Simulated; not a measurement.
# IrCoBaIn9, PBE +U: a self-consistent calculation at fixed positions

Program: an electronic-structure code (development build), plane waves with its own PAW datasets. The cell is a crystal's, with a point defect. It was generated, and needn't be a real material.

## Input

Lengths are in Å, energies in eV and positions fractional. Keys for the starting density, mixing and convergence are left out.

```yaml
crystal:
  lattice:
    - [4.455154, 8.070842, -0.110927]
    - [-4.465597, 8.076871, 0.226027]
    - [-0.162472, 0.032043, 4.425037]
  atoms:
    - { symbol: Ir, position: [0.669608, 0.65962, 0.055317], spin: 1.0 }
    - { symbol: Co, position: [0.371318, 0.329851, 0.998518], spin: -3.0 }
    - { symbol: Ba, position: [0.943905, 0.045438, 0.017096] }
    - { symbol: In, position: [0.383666, 0.802852, 0.507087] }
    - { symbol: In, position: [0.22462, 0.173437, 0.47791] }
    - { symbol: In, position: [0.806525, 0.387849, 0.479919] }
    - { symbol: In, position: [0.59743, 0.189062, 0.467469] }
    - { symbol: In, position: [0.775563, 0.781251, 0.483704] }
    - { symbol: In, position: [0.202382, 0.600459, 0.472085] }
    - { symbol: In, position: [0.966278, 0.496916, 0.040699] }
    - { symbol: In, position: [0.497866, 0.500417, 0.023135] }
    - { symbol: In, position: [0.473892, 0.0086, 0.047228] }
kpoints:
  mp_grid: { grid: [3, 3, 4], shift: [0.5, 0.0, 0.0] }
magnetization:
  spin_polarized: true
scf:
  occupations: { method: cold, width: 0.0605 }
hamiltonian:
  pseudopotentials: { kind: paw }
  xc: pbe
  hubbard:
    sites: [{ species: Co, l: d, u_eff: 3.66 }]
    projectors: all-electron-ortho-atomic
basis:
  ecutwfc: 420
```

## Result

- Free energy: -73389.3432 eV per cell, -6115.7786 eV per atom (its zero depends on the PAW datasets)
- Energy extrapolated to zero smearing: -73389.3437 eV per cell
- Valence electrons: 161
- k-points at the start of the run: 19
- Spin: collinear
- Total spin moment of the cell: about -1.7 μB

Electrons near each atom are the smooth valence density's integral over a sphere (radii in Å: Ir 1.40, Co 1.39, Ba 1.40, In 1.40). The spheres may overlap, only waves up to 11 Å⁻¹ are summed, and the values aren't ionic charges. The spin moments are the program's own, from other spheres that don't overlap.

| Atom | Electrons | Spin moment, μB |
|---|---|---|
| Ir 1 | 16.13 | -0.01 |
| Co 2 | 16.37 | -1.82 |
| Ba 3 | 7.35 | 0.01 |
| In 4 | 11.40 | 0.00 |
| In 5 | 11.44 | 0.00 |
| In 6 | 11.49 | 0.00 |
| In 7 | 11.48 | 0.01 |
| In 8 | 11.45 | 0.00 |
| In 9 | 11.36 | 0.01 |
| In 10 | 11.69 | 0.00 |
| In 11 | 11.57 | 0.01 |
| In 12 | 11.57 | 0.01 |

Eigenvalues of the Hubbard occupation matrices (spin up; spin down):

- Co 2 3d: 0.07 0.09 0.90 0.92 0.94; 0.94 0.96 0.96 0.98 0.98

Long-wave Fourier components of the smooth valence density, as its integral over the cell times exp(-iG·r), in electrons:

| h k l | d, Å | Re | Im |
|---|---|---|---|
| 1 1 0 | 8.073 | -21.0 | -3.97 |
| 0 1 0 | 7.798 | -22.7 | -3.48 |
| 1 0 0 | 7.794 | -30.0 | 3.96 |
| 1 2 0 | 4.607 | 12.1 | -4.16 |
| 2 1 0 | 4.605 | 14.1 | -10.3 |
| 1 -1 0 | 4.451 | 8.33 | -7.25 |
| 0 0 1 | 4.415 | 2.88 | -18.6 |
| 2 2 0 | 4.037 | -6.29 | 9.55 |
| 0 1 1 | 3.967 | -14.5 | -1.70 |
| 1 0 -1 | 3.941 | -19.0 | -0.11 |
| 0 2 0 | 3.899 | -4.53 | -7.19 |
| 1 1 1 | 3.897 | -11.4 | 8.36 |
| 2 0 0 | 3.897 | -5.18 | 15.1 |
| 1 1 -1 | 3.851 | -6.64 | -3.06 |

This state isn't known to be the ground state.
